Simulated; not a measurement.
# Cu2Se, PBE: a self-consistent calculation at fixed positions

Program: an electronic-structure code (development build), plane waves with its own PAW datasets. The cell is a known structure type with other elements put in, at an estimated volume. It was generated, and needn't be a real material.

## Input

Lengths are in Å, energies in eV and positions fractional. Keys for the starting density, mixing and convergence are left out.

```yaml
crystal:
  lattice:
    - [0.0, 3.393176, 3.393176]
    - [3.393176, 0.0, 3.393176]
    - [3.393176, 3.393176, 0.0]
  atoms:
    - { symbol: Cu, position: [0.25, 0.25, 0.25] }
    - { symbol: Cu, position: [0.75, 0.75, 0.75] }
    - { symbol: Se, position: [0.0, 0.0, 0.0] }
kpoints:
  mp_grid: { grid: [5, 5, 5], shift: [0.0, 0.0, 0.0] }
magnetization:
  spin_polarized: false
scf:
  occupations: { method: gaussian, width: 0.0739 }
  lower_state_search: "off"
hamiltonian:
  pseudopotentials: { kind: paw }
  xc: pbe
basis:
  ecutwfc: 420
```

## Result

- Free energy: -18717.6182 eV per cell, -6239.2061 eV per atom (its zero depends on the PAW datasets)
- Energy extrapolated to zero smearing: -18717.6156 eV per cell
- Valence electrons: 54
- k-points at the start of the run: 10
- Spin: not polarised

Electrons near each atom are the smooth valence density's integral over a sphere (radii in Å: Cu 1.40, Se 1.40). The spheres may overlap, only waves up to 11 Å⁻¹ are summed, and the values aren't ionic charges.

| Atom | Electrons |
|---|---|
| Cu 1 | 17.94 |
| Cu 2 | 17.94 |
| Se 3 | 14.69 |

Long-wave Fourier components of the smooth valence density, as its integral over the cell times exp(-iG·r), in electrons:

| h k l | d, Å | Re | Im |
|---|---|---|---|
| 0 0 1 | 3.918 | 12.5 | 0.00 |
| 0 1 0 | 3.918 | 12.5 | 0.00 |
| 1 0 0 | 3.918 | 12.5 | 0.00 |
| 1 1 1 | 3.918 | 12.5 | 0.00 |
| 0 1 1 | 3.393 | -18.9 | 0.00 |
| 1 0 1 | 3.393 | -18.9 | 0.00 |
| 1 1 0 | 3.393 | -18.9 | 0.00 |
| 0 1 -1 | 2.399 | 35.1 | 0.00 |
| 1 0 -1 | 2.399 | 35.1 | 0.00 |
| 1 1 2 | 2.399 | 35.1 | 0.00 |
| 1 2 1 | 2.399 | 35.1 | 0.00 |
| 1 -1 0 | 2.399 | 35.1 | 0.00 |
| 2 1 1 | 2.399 | 35.1 | 0.00 |
| 1 1 -1 | 2.046 | 7.89 | 0.00 |

This state isn't known to be the ground state.
